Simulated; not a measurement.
# ScCl2Nb2Nd2O8, PBE: a self-consistent calculation at fixed positions

Program: an electronic-structure code (development build), plane waves with its own PAW datasets. The cell is a stack of two films. It was generated, and needn't be a real material.

## Input

Lengths are in Å, energies in eV and positions fractional. Keys for the starting density, mixing and convergence are left out.

```yaml
crystal:
  lattice:
    - [6.032188, -0.018831, 0.051549]
    - [0.767608, -5.730408, 0.123295]
    - [0.067908, -0.159439, 7.85006]
  atoms:
    - { symbol: Sc, position: [0.601427, 0.864703, 0.136789] }
    - { symbol: Cl, position: [0.955925, 0.633149, 0.20987] }
    - { symbol: Cl, position: [0.218968, 0.092031, 0.06889] }
    - { symbol: Nb, position: [0.186223, 0.568869, 0.465523] }
    - { symbol: Nb, position: [0.682546, 0.576609, 0.813833] }
    - { symbol: Nd, position: [0.692358, 0.069134, 0.497991] }
    - { symbol: Nd, position: [0.186371, 0.078739, 0.781204] }
    - { symbol: O, position: [0.039516, 0.812439, 0.592473] }
    - { symbol: O, position: [0.331846, 0.342554, 0.59293] }
    - { symbol: O, position: [0.837385, 0.331114, 0.689457] }
    - { symbol: O, position: [0.529406, 0.80611, 0.690302] }
    - { symbol: O, position: [0.434061, 0.770615, 0.374732] }
    - { symbol: O, position: [0.944536, 0.371268, 0.383395] }
    - { symbol: O, position: [0.449594, 0.363593, 0.897475] }
    - { symbol: O, position: [0.921764, 0.774401, 0.89703] }
kpoints:
  mp_grid: { grid: [3, 3, 3], shift: [0.5, 0.5, 0.5] }
magnetization:
  spin_polarized: false
scf:
  occupations: { method: fermi_dirac }
  lower_state_search: "off"
hamiltonian:
  pseudopotentials: { kind: paw }
  xc: pbe
basis:
  ecutwfc: 420
```

## Result

- Free energy: -32607.3838 eV per cell, -2173.8256 eV per atom (its zero depends on the PAW datasets)
- Energy extrapolated to zero smearing: -32606.7197 eV per cell
- Valence electrons: 127
- k-points at the start of the run: 14
- Spin: not polarised

Electrons near each atom are the smooth valence density's integral over a sphere (radii in Å: Sc 1.40, Cl 1.28, Nb 1.40, Nd 1.40, O 0.95). The spheres may overlap, only waves up to 11 Å⁻¹ are summed, and the values aren't ionic charges.

| Atom | Electrons |
|---|---|
| Sc 1 | 9.54 |
| Cl 2 | 6.36 |
| Cl 3 | 6.42 |
| Nb 4 | 12.11 |
| Nb 5 | 12.06 |
| Nd 6 | 11.46 |
| Nd 7 | 11.66 |
| O 8 | 5.71 |
| O 9 | 5.82 |
| O 10 | 5.71 |
| O 11 | 5.80 |
| O 12 | 5.59 |
| O 13 | 5.57 |
| O 14 | 5.53 |
| O 15 | 5.53 |

Long-wave Fourier components of the smooth valence density, as its integral over the cell times exp(-iG·r), in electrons:

| h k l | d, Å | Re | Im |
|---|---|---|---|
| 0 0 1 | 7.844 | -15.7 | 19.8 |
| 1 0 0 | 5.976 | -0.50 | 1.37 |
| 0 1 0 | 5.724 | 0.00 | 11.1 |
| 1 0 1 | 4.780 | -5.63 | 1.56 |
| 1 0 -1 | 4.727 | -4.37 | 5.45 |
| 0 1 1 | 4.716 | 14.3 | 2.02 |
| 0 1 -1 | 4.537 | -2.79 | 4.18 |
| 1 1 0 | 4.446 | -14.3 | -4.11 |
| 1 1 1 | 3.936 | -0.17 | -5.51 |
| 0 0 2 | 3.922 | 0.33 | 3.60 |
| 1 -1 0 | 3.880 | 1.83 | 1.48 |
| 1 1 -1 | 3.803 | -16.2 | -24.2 |
| 1 -1 -1 | 3.506 | 8.06 | -41.0 |
| 1 -1 1 | 3.450 | 41.4 | 0.33 |

This state isn't known to be the ground state.
